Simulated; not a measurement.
# Ge4O8, r2SCAN: a self-consistent calculation at fixed positions

Program: an electronic-structure code (development build), plane waves with its own PAW datasets. The cell is strained, with displaced atoms. It was generated, and needn't be a real material.

## Input

Lengths are in Å, energies in eV and positions fractional. Keys for the starting density, mixing and convergence are left out.

```yaml
crystal:
  lattice:
    - [4.107361, -0.024233, -0.015177]
    - [-0.030064, 5.077555, -0.008693]
    - [-0.016939, -0.00782, 4.584935]
  atoms:
    - { symbol: Ge, position: [0.003568, 0.159665, 0.236864] }
    - { symbol: Ge, position: [0.500133, 0.339918, 0.756061] }
    - { symbol: Ge, position: [0.987749, 0.813196, 0.744323] }
    - { symbol: Ge, position: [0.499321, 0.685153, 0.267589] }
    - { symbol: O, position: [0.217048, 0.88641, 0.402697] }
    - { symbol: O, position: [0.297374, 0.603899, 0.898441] }
    - { symbol: O, position: [0.710804, 0.608848, 0.613008] }
    - { symbol: O, position: [0.789604, 0.904166, 0.102419] }
    - { symbol: O, position: [0.789601, 0.094303, 0.608061] }
    - { symbol: O, position: [0.705034, 0.392789, 0.10901] }
    - { symbol: O, position: [0.268411, 0.389346, 0.418248] }
    - { symbol: O, position: [0.199267, 0.100581, 0.902793] }
kpoints:
  mp_grid: { grid: [5, 4, 4], shift: [0.0, 0.0, 0.0] }
magnetization:
  spin_polarized: false
scf:
  occupations: { method: methfessel_paxton, width: 0.1237 }
  lower_state_search: "off"
hamiltonian:
  pseudopotentials: { kind: paw }
  xc: r2scan
basis:
  ecutwfc: 500
```

## Result

- Free energy: -21755.7316 eV per cell, -1812.9776 eV per atom (its zero depends on the PAW datasets)
- Energy extrapolated to zero smearing: -21755.7316 eV per cell
- Valence electrons: 104
- k-points at the start of the run: 42
- Spin: not polarised

Electrons near each atom are the smooth valence density's integral over a sphere (radii in Å: Ge 1.40, O 0.95). The spheres may overlap, only waves up to 11 Å⁻¹ are summed, and the values aren't ionic charges.

| Atom | Electrons |
|---|---|
| Ge 1 | 15.89 |
| Ge 2 | 15.66 |
| Ge 3 | 15.84 |
| Ge 4 | 15.37 |
| O 5 | 6.09 |
| O 6 | 6.05 |
| O 7 | 6.18 |
| O 8 | 6.10 |
| O 9 | 5.99 |
| O 10 | 5.99 |
| O 11 | 5.99 |
| O 12 | 6.04 |

Long-wave Fourier components of the smooth valence density, as the integral over the cell of the density times exp(-iG·r), in electrons:

| h k l | d, Å | Re | Im |
|---|---|---|---|
| 0 1 0 | 5.077 | 0.48 | 1.97 |
| 0 0 1 | 4.585 | -0.43 | 0.91 |
| 1 0 0 | 4.107 | 0.39 | 0.48 |
| 0 1 -1 | 3.409 | 1.30 | 0.56 |
| 0 1 1 | 3.397 | 0.44 | -5.76 |
| 1 -1 0 | 3.212 | 26.2 | 1.36 |
| 1 1 0 | 3.175 | 24.4 | 0.16 |
| 1 0 -1 | 3.071 | 1.75 | 0.85 |
| 1 0 1 | 3.048 | -0.13 | 0.42 |
| 1 -1 -1 | 2.635 | -26.8 | -2.20 |
| 1 -1 1 | 2.626 | 27.8 | 0.97 |
| 1 1 -1 | 2.620 | 30.0 | 0.52 |
| 1 1 1 | 2.600 | -27.0 | -0.62 |
| 0 2 0 | 2.539 | -11.0 | 0.08 |

This state isn't known to be the ground state.
